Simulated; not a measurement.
# NbCrF6, PBE +U: a self-consistent calculation at fixed positions

Program: an electronic-structure code (development build), plane waves with its own PAW datasets. The cell is a slab in vacuum. It was generated, and needn't be a real material.

## Input

Lengths are in Å, energies in eV and positions fractional. Keys for the starting density, mixing and convergence are left out.

```yaml
crystal:
  lattice:
    - [5.624806, 0.0, 0.0]
    - [2.779334, -5.097824, 0.0]
    - [0.0, 0.0, 16.201325]
  atoms:
    - { symbol: Nb, position: [0.752934, 0.650887, 0.253392], spin: 1.0 }
    - { symbol: Cr, position: [0.378815, 0.339923, 0.112253], spin: -3.0 }
    - { symbol: F, position: [0.220617, 0.174509, 0.043422] }
    - { symbol: F, position: [0.064479, 0.485394, 0.188538] }
    - { symbol: F, position: [0.587824, 0.496361, 0.18729] }
    - { symbol: F, position: [0.733022, 0.173859, 0.041942] }
    - { symbol: F, position: [0.179884, 0.7475, 0.033138] }
    - { symbol: F, position: [0.593493, 0.938602, 0.19788] }
kpoints:
  mp_grid: { grid: [4, 4, 1], shift: [0.0, 0.0, 0.0] }
magnetization:
  spin_polarized: true
scf:
  occupations: { method: gaussian, width: 0.0878 }
hamiltonian:
  pseudopotentials: { kind: paw }
  xc: pbe
  hubbard:
    projectors: all-electron-ortho-atomic
    sites: [{ species: Cr, l: d, u_eff: 4.07 }]
basis:
  ecutwfc: 420
```

## Result

- Free energy: -12772.6295 eV per cell, -1596.5787 eV per atom (its zero depends on the PAW datasets)
- Energy extrapolated to zero smearing: -12772.6098 eV per cell
- Valence electrons: 69
- k-points at the start of the run: 10
- Spin: collinear
- Total spin moment of the cell: about -0.5 μB

Electrons near each atom are the smooth valence density's integral over a sphere (radii in Å: Nb 1.40, Cr 1.40, F 0.96). The spheres may overlap, only waves up to 11 Å⁻¹ are summed, and the values aren't ionic charges. The spin moments are the program's own, from other spheres that don't overlap.

| Atom | Electrons | Spin moment, μB |
|---|---|---|
| Nb 1 | 12.28 | 0.58 |
| Cr 2 | 13.02 | -2.80 |
| F 3 | 6.59 | 0.14 |
| F 4 | 6.80 | 0.04 |
| F 5 | 6.74 | 0.04 |
| F 6 | 6.54 | 0.23 |
| F 7 | 6.44 | 0.48 |
| F 8 | 6.83 | 0.02 |

Eigenvalues of the Hubbard occupation matrices (spin up; spin down):

- Cr 2 3d: 0.04 0.05 0.07 0.07 0.16; 0.32 0.58 0.97 0.97 0.98

Long-wave Fourier components of the smooth valence density, as its integral over the cell times exp(-iG·r), in electrons:

| h k l | d, Å | Re | Im |
|---|---|---|---|
| 0 0 1 | 16.201 | 38.2 | -45.6 |
| 0 0 2 | 8.101 | -5.97 | -35.6 |
| 0 0 3 | 5.400 | -8.40 | -4.84 |
| 0 1 0 | 5.098 | -13.0 | -5.21 |
| 1 0 0 | 4.939 | -9.84 | 0.46 |
| 1 1 0 | 4.912 | -10.9 | 8.16 |
| 0 1 1 | 4.863 | -0.37 | 2.48 |
| 0 1 -1 | 4.863 | -3.22 | -26.1 |
| 1 0 1 | 4.724 | 2.69 | -1.19 |
| 1 0 -1 | 4.724 | -11.9 | -19.4 |
| 1 1 1 | 4.700 | 4.52 | 25.2 |
| 1 1 -1 | 4.700 | -0.05 | -3.50 |
| 0 1 2 | 4.315 | 1.76 | -6.19 |
| 0 1 -2 | 4.315 | 25.3 | -21.7 |

This state isn't known to be the ground state.
